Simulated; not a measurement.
# ReTmO5Ba2, PBE +U: a self-consistent calculation at fixed positions

Program: an electronic-structure code (development build), plane waves with its own PAW datasets. The cell is a crystal's, with a point defect. It was generated, and needn't be a real material.

## Input

Lengths are in Å, energies in eV and positions fractional. Keys for the starting density, mixing and convergence are left out.

```yaml
crystal:
  lattice:
    - [-0.071471, 4.113097, 4.281597]
    - [3.962169, 0.000576, 4.20955]
    - [4.04855, 4.127431, -0.085805]
  atoms:
    - { symbol: Re, position: [0.992054, 0.991505, 0.014517] }
    - { symbol: Tm, position: [0.509521, 0.490074, 0.486554] }
    - { symbol: O, position: [0.246137, 0.730427, 0.251943] }
    - { symbol: O, position: [0.257297, 0.749264, 0.767588] }
    - { symbol: O, position: [0.767549, 0.241563, 0.766082] }
    - { symbol: O, position: [0.232979, 0.263231, 0.749156] }
    - { symbol: O, position: [0.745143, 0.730777, 0.265448] }
    - { symbol: Ba, position: [0.258824, 0.245468, 0.248226] }
    - { symbol: Ba, position: [0.754223, 0.748485, 0.737734] }
kpoints:
  mp_grid: { grid: [4, 4, 4], shift: [0.5, 0.0, 0.0] }
magnetization:
  spin_polarized: false
scf:
  occupations: { method: fermi_dirac }
hamiltonian:
  pseudopotentials: { kind: paw }
  xc: pbe
  hubbard:
    projectors: all-electron-ortho-atomic
    sites: [{ species: Tm, l: f, u_eff: 7.12 }]
basis:
  ecutwfc: 420
```

## Result

- Free energy: -38520.2559 eV per cell, -4280.0284 eV per atom (its zero depends on the PAW datasets)
- Energy extrapolated to zero smearing: -38520.1113 eV per cell
- Valence electrons: 88
- k-points at the start of the run: 32
- Spin: not polarised

Electrons near each atom are the smooth valence density's integral over a sphere (radii in Å: Re 1.40, Tm 1.40, O 0.95, Ba 1.40). The spheres may overlap, only waves up to 11 Å⁻¹ are summed, and the values aren't ionic charges.

| Atom | Electrons |
|---|---|
| Re 1 | 13.75 |
| Tm 2 | 21.35 |
| O 3 | 5.73 |
| O 4 | 5.68 |
| O 5 | 5.70 |
| O 6 | 5.64 |
| O 7 | 5.69 |
| Ba 8 | 7.40 |
| Ba 9 | 7.41 |

Eigenvalues of the Hubbard occupation matrices (for one spin):

- Tm 2 4f: 0.11 1.00 1.00 1.00 1.00 1.00 1.00

Long-wave Fourier components of the smooth valence density, as its integral over the cell times exp(-iG·r), in electrons:

| h k l | d, Å | Re | Im |
|---|---|---|---|
| 0 0 1 | 4.858 | -7.67 | 2.68 |
| 1 0 0 | 4.836 | -7.04 | -3.71 |
| 1 1 1 | 4.728 | -4.99 | 3.71 |
| 0 1 0 | 4.726 | -9.17 | 4.73 |
| 1 1 0 | 4.286 | 23.2 | 0.73 |
| 1 0 1 | 4.120 | 23.3 | 0.41 |
| 0 1 1 | 4.039 | 33.1 | 2.06 |
| 1 0 -1 | 2.997 | 25.8 | -2.83 |
| 0 1 -1 | 2.975 | 17.1 | -0.69 |
| 2 1 1 | 2.966 | 17.0 | -0.64 |
| 1 1 2 | 2.889 | 25.0 | 4.09 |
| 1 2 1 | 2.885 | 24.7 | 3.77 |
| 1 -1 0 | 2.879 | 24.9 | -0.37 |
| 1 1 -1 | 2.592 | -6.61 | -1.38 |

This state isn't known to be the ground state.
